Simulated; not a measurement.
# Tl4F8O2Se2, a composed functional: a self-consistent calculation at fixed positions

Program: an electronic-structure code (development build), plane waves with its own PAW datasets. The cell is a known structure type with other elements put in, at an estimated volume, with no exact symmetry. It was generated, and needn't be a real material.

## Input

Lengths are in Å, energies in eV and positions fractional. Keys for the starting density, mixing and convergence are left out.

```yaml
crystal:
  lattice:
    - [6.34394569, 0.26707574, 0.07881218]
    - [2.8799562, -6.73719378, -0.17672287]
    - [-0.08441459, -0.2117204, -6.61317066]
  atoms:
    - { symbol: Tl, position: [0.568159, 0.862076, 0.748205] }
    - { symbol: Tl, position: [0.434986, 0.135421, 0.233494] }
    - { symbol: F, position: [0.120614, 0.233165, 0.940494] }
    - { symbol: F, position: [0.894635, 0.766304, 0.460925] }
    - { symbol: F, position: [0.320496, 0.782585, 0.04642] }
    - { symbol: F, position: [0.666342, 0.229302, 0.555092] }
    - { symbol: F, position: [0.865234, 0.80402, 0.050625] }
    - { symbol: F, position: [0.125343, 0.205863, 0.557154] }
    - { symbol: F, position: [0.661973, 0.220316, 0.9559] }
    - { symbol: F, position: [0.336088, 0.777358, 0.445859] }
    - { symbol: Tl, position: [0.243107, 0.518405, 0.73757] }
    - { symbol: Tl, position: [0.756598, 0.486227, 0.252389] }
    - { symbol: O, position: [0.789702, 0.437237, 0.751686] }
    - { symbol: O, position: [0.230106, 0.533171, 0.245701] }
    - { symbol: Se, position: [0.896014, 0.207389, 0.740245] }
    - { symbol: Se, position: [0.105097, 0.798688, 0.254574] }
kpoints:
  mp_grid: { grid: [3, 3, 3], shift: [0.0, 0.5, 0.5] }
magnetization:
  spin_polarized: false
scf:
  occupations: { method: fermi_dirac, width: 0.0454 }
  lower_state_search: "off"
hamiltonian:
  pseudopotentials: { kind: paw }
  xc:
    exchange: { pbe: { weight: 1.0, kappa: 0.896, mu: 0.1605 } }
    correlation: lda
basis:
  ecutwfc: 420
```

## Result

- Free energy: -64358.6426 eV per cell, -4022.4152 eV per atom (its zero depends on the PAW datasets)
- Energy extrapolated to zero smearing: -64358.6426 eV per cell
- Valence electrons: 152
- k-points at the start of the run: 14
- Spin: not polarised

Electrons near each atom are the smooth valence density's integral over a sphere (radii in Å: Tl 1.40, F 0.96, O 0.95, Se 1.40). The spheres may overlap, only waves up to 11 Å⁻¹ are summed, and the values aren't ionic charges.

| Atom | Electrons |
|---|---|
| Tl 1 | 11.12 |
| Tl 2 | 11.13 |
| F 3 | 6.71 |
| F 4 | 6.68 |
| F 5 | 6.70 |
| F 6 | 6.75 |
| F 7 | 6.69 |
| F 8 | 6.70 |
| F 9 | 6.69 |
| F 10 | 6.73 |
| Tl 11 | 11.12 |
| Tl 12 | 11.11 |
| O 13 | 5.87 |
| O 14 | 5.59 |
| Se 15 | 16.52 |
| Se 16 | 15.59 |

Long-wave Fourier components of the smooth valence density, as its integral over the cell times exp(-iG·r), in electrons:

| h k l | d, Å | Re | Im |
|---|---|---|---|
| 0 1 0 | 6.842 | -0.41 | -0.99 |
| 0 0 1 | 6.602 | -0.89 | 1.03 |
| 1 0 0 | 5.933 | 11.6 | -0.54 |
| 1 1 0 | 5.568 | 12.1 | 0.16 |
| 0 1 1 | 4.905 | 29.4 | -1.49 |
| 0 1 -1 | 4.611 | -25.3 | -0.88 |
| 1 0 -1 | 4.519 | 13.9 | -0.97 |
| 1 0 1 | 4.314 | -18.1 | 1.75 |
| 1 1 1 | 4.270 | 14.7 | 0.93 |
| 1 1 -1 | 4.243 | -18.4 | 2.01 |
| 1 -1 0 | 3.855 | -23.9 | 0.01 |
| 1 2 0 | 3.562 | -22.6 | 0.58 |
| 1 -1 -1 | 3.428 | 45.1 | 1.51 |
| 0 2 0 | 3.421 | -40.4 | 2.88 |

This state isn't known to be the ground state.
